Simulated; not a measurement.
# V4F12K4, LDA: a self-consistent calculation at fixed positions

Program: an electronic-structure code (development build), plane waves with its own PAW datasets. The cell is a slab in vacuum. It was generated, and needn't be a real material.

## Input

Lengths are in Å, energies in eV and positions fractional. Keys for the starting density, mixing and convergence are left out.

```yaml
crystal:
  lattice:
    - [4.006238, 0.0, 0.0]
    - [-0.154358, -5.769183, 0.0]
    - [0.0, 0.0, 27.41483935]
  atoms:
    - { symbol: V, position: [0.49235, 0.87968, 0.36456134], spin: 2.0 }
    - { symbol: V, position: [0.506421, 0.342419, 0.48242873], spin: 2.0 }
    - { symbol: V, position: [0.5574, 0.872833, 0.58256467], spin: 2.0 }
    - { symbol: V, position: [0.512656, 0.334916, 0.68426052], spin: 2.0 }
    - { symbol: F, position: [0.507982, 0.100031, 0.31807728] }
    - { symbol: F, position: [0.514069, 0.610781, 0.4202857] }
    - { symbol: F, position: [0.545482, 0.1119, 0.52539624] }
    - { symbol: F, position: [0.532546, 0.645573, 0.63237882] }
    - { symbol: F, position: [0.019455, 0.896903, 0.36645885] }
    - { symbol: F, position: [0.013387, 0.395699, 0.47517055] }
    - { symbol: F, position: [0.035052, 0.897396, 0.58074931] }
    - { symbol: F, position: [0.988685, 0.360433, 0.6881689] }
    - { symbol: F, position: [0.518886, 0.620017, 0.31005106] }
    - { symbol: F, position: [0.516857, 0.108579, 0.42619344] }
    - { symbol: F, position: [0.541672, 0.643004, 0.52818665] }
    - { symbol: F, position: [0.512238, 0.137645, 0.6296106] }
    - { symbol: K, position: [0.974917, 0.381664, 0.37520054] }
    - { symbol: K, position: [0.008842, 0.838599, 0.47370429] }
    - { symbol: K, position: [0.041998, 0.368871, 0.58736595] }
    - { symbol: K, position: [0.050105, 0.877008, 0.68994894] }
kpoints:
  mp_grid: { grid: [5, 3, 1], shift: [0.5, 0.0, 0.0] }
magnetization:
  spin_polarized: true
scf:
  occupations: { method: fermi_dirac }
hamiltonian:
  pseudopotentials: { kind: paw }
  xc: lda
efield:
  axis: 3
  dipole_correction: true
basis:
  ecutwfc: 420
```

## Result

- Free energy: -26964.7341 eV per cell, -1348.2367 eV per atom (its zero depends on the PAW datasets)
- Energy extrapolated to zero smearing: -26964.5762 eV per cell
- Valence electrons: 172
- k-points at the start of the run: 8
- Spin: collinear
- Total spin moment of the cell: about 5.9 μB

Electrons near each atom are the smooth valence density's integral over a sphere (radii in Å: V 1.40, F 0.96, K 1.40). The spheres may overlap, only waves up to 11 Å⁻¹ are summed, and the values aren't ionic charges. The spin moments are the program's own, from other spheres that don't overlap.

| Atom | Electrons | Spin moment, μB |
|---|---|---|
| V 1 | 12.63 | 1.42 |
| V 2 | 12.76 | 1.83 |
| V 3 | 12.88 | -1.89 |
| V 4 | 12.49 | 2.11 |
| F 5 | 6.66 | 0.02 |
| F 6 | 6.67 | 0.01 |
| F 7 | 6.78 | 0.04 |
| F 8 | 6.72 | -0.01 |
| F 9 | 6.71 | 0.02 |
| F 10 | 6.72 | 0.03 |
| F 11 | 6.73 | -0.03 |
| F 12 | 6.72 | 0.02 |
| F 13 | 6.57 | -0.01 |
| F 14 | 6.69 | 0.02 |
| F 15 | 6.71 | -0.01 |
| F 16 | 6.76 | 0.02 |
| K 17 | 7.83 | 0.00 |
| K 18 | 7.86 | 0.00 |
| K 19 | 7.86 | 0.01 |
| K 20 | 7.84 | 0.04 |

Long-wave Fourier components of the smooth valence density, as its integral over the cell times exp(-iG·r), in electrons:

| h k l | d, Å | Re | Im |
|---|---|---|---|
| 0 0 1 | 27.415 | -125 | 9.02 |
| 0 0 2 | 13.707 | 29.1 | -5.87 |
| 0 0 3 | 9.138 | 31.8 | -3.91 |
| 0 0 4 | 6.854 | -24.7 | 5.66 |
| 0 1 0 | 5.769 | 5.51 | -1.71 |
| 0 1 1 | 5.646 | 6.30 | -5.65 |
| 0 1 -1 | 5.646 | -15.1 | 5.60 |
| 0 0 5 | 5.483 | -10.5 | 2.90 |
| 0 1 2 | 5.317 | -6.51 | 4.32 |
| 0 1 -2 | 5.317 | 6.60 | -1.54 |
| 0 1 3 | 4.878 | -1.70 | 11.5 |
| 0 1 -3 | 4.878 | 17.6 | -4.52 |
| 0 0 6 | 4.569 | 21.7 | -8.00 |
| 0 1 4 | 4.414 | 5.71 | -31.9 |

This state isn't known to be the ground state.
